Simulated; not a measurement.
# Ag6P2S6Se, r2SCAN: a self-consistent calculation at fixed positions

Program: an electronic-structure code (development build), plane waves with its own PAW datasets. The cell is a crystal's, with a point defect. It was generated, and needn't be a real material.

## Input

Lengths are in Å, energies in eV and positions fractional. Keys for the starting density, mixing and convergence are left out.

```yaml
crystal:
  lattice:
    - [5.561299, 3.213664, 2.996764]
    - [-5.542777, 3.206054, 2.970407]
    - [0.002671, -6.41564, 2.979193]
  atoms:
    - { symbol: Ag, position: [0.470141, 0.29514, 0.931359] }
    - { symbol: Ag, position: [0.930753, 0.4808, 0.297842] }
    - { symbol: Ag, position: [0.290205, 0.922242, 0.479376] }
    - { symbol: Ag, position: [0.419856, 0.7891, 0.972666] }
    - { symbol: Ag, position: [0.785053, 0.972602, 0.423273] }
    - { symbol: Ag, position: [0.975087, 0.422623, 0.791498] }
    - { symbol: P, position: [0.007019, 0.998646, 0.998742] }
    - { symbol: P, position: [0.506986, 0.501316, 0.497427] }
    - { symbol: S, position: [0.587385, 0.256901, 0.28541] }
    - { symbol: S, position: [0.281096, 0.586127, 0.253158] }
    - { symbol: S, position: [0.255694, 0.283446, 0.591194] }
    - { symbol: S, position: [0.788124, 0.763203, 0.098854] }
    - { symbol: S, position: [0.759475, 0.095469, 0.787687] }
    - { symbol: S, position: [0.088553, 0.786209, 0.7534] }
    - { symbol: Se, position: [0.733827, 0.791948, 0.71878] }
kpoints:
  mp_grid: { grid: [3, 3, 3], shift: [0.5, 0.0, 0.5] }
magnetization:
  spin_polarized: false
scf:
  occupations: { method: fermi_dirac }
  lower_state_search: "off"
hamiltonian:
  pseudopotentials: { kind: paw }
  xc: r2scan
total_charge: -1
basis:
  ecutwfc: 500
```

## Result

- Free energy: -58040.6756 eV per cell, -3869.3784 eV per atom (its zero depends on the PAW datasets)
- Energy extrapolated to zero smearing: -58040.6043 eV per cell
- Valence electrons: 177
- k-points at the start of the run: 14
- Spin: not polarised

Electrons near each atom are the smooth valence density's integral over a sphere (radii in Å: Ag 1.40, P 1.39, S 1.32, Se 1.40). The spheres may overlap, only waves up to 11 Å⁻¹ are summed, and the values aren't ionic charges.

| Atom | Electrons |
|---|---|
| Ag 1 | 17.97 |
| Ag 2 | 17.96 |
| Ag 3 | 17.97 |
| Ag 4 | 17.99 |
| Ag 5 | 18.04 |
| Ag 6 | 17.98 |
| P 7 | 4.53 |
| P 8 | 4.60 |
| S 9 | 5.33 |
| S 10 | 5.31 |
| S 11 | 5.29 |
| S 12 | 5.37 |
| S 13 | 5.72 |
| S 14 | 5.44 |
| Se 15 | 15.79 |

Long-wave Fourier components of the smooth valence density, as its integral over the cell times exp(-iG·r), in electrons:

| h k l | d, Å | Re | Im |
|---|---|---|---|
| 1 0 0 | 6.567 | -1.13 | 12.9 |
| 0 0 1 | 6.550 | -3.30 | 14.1 |
| 0 1 0 | 6.537 | 3.06 | 14.9 |
| 1 0 -1 | 5.559 | -18.6 | -3.31 |
| 0 1 -1 | 5.553 | -19.2 | -7.51 |
| 1 -1 0 | 5.552 | -18.4 | 5.33 |
| 1 -1 1 | 4.240 | -5.72 | 10.6 |
| 1 1 -1 | 4.240 | 3.37 | 11.4 |
| 1 -1 -1 | 4.230 | 3.97 | -11.8 |
| 1 0 1 | 4.061 | -18.8 | -8.16 |
| 1 1 0 | 4.058 | -20.0 | -0.53 |
| 0 1 1 | 4.049 | -19.4 | -3.38 |
| 2 0 -1 | 3.375 | 34.6 | -2.26 |
| 2 -1 0 | 3.374 | -40.3 | 27.7 |

This state isn't known to be the ground state.
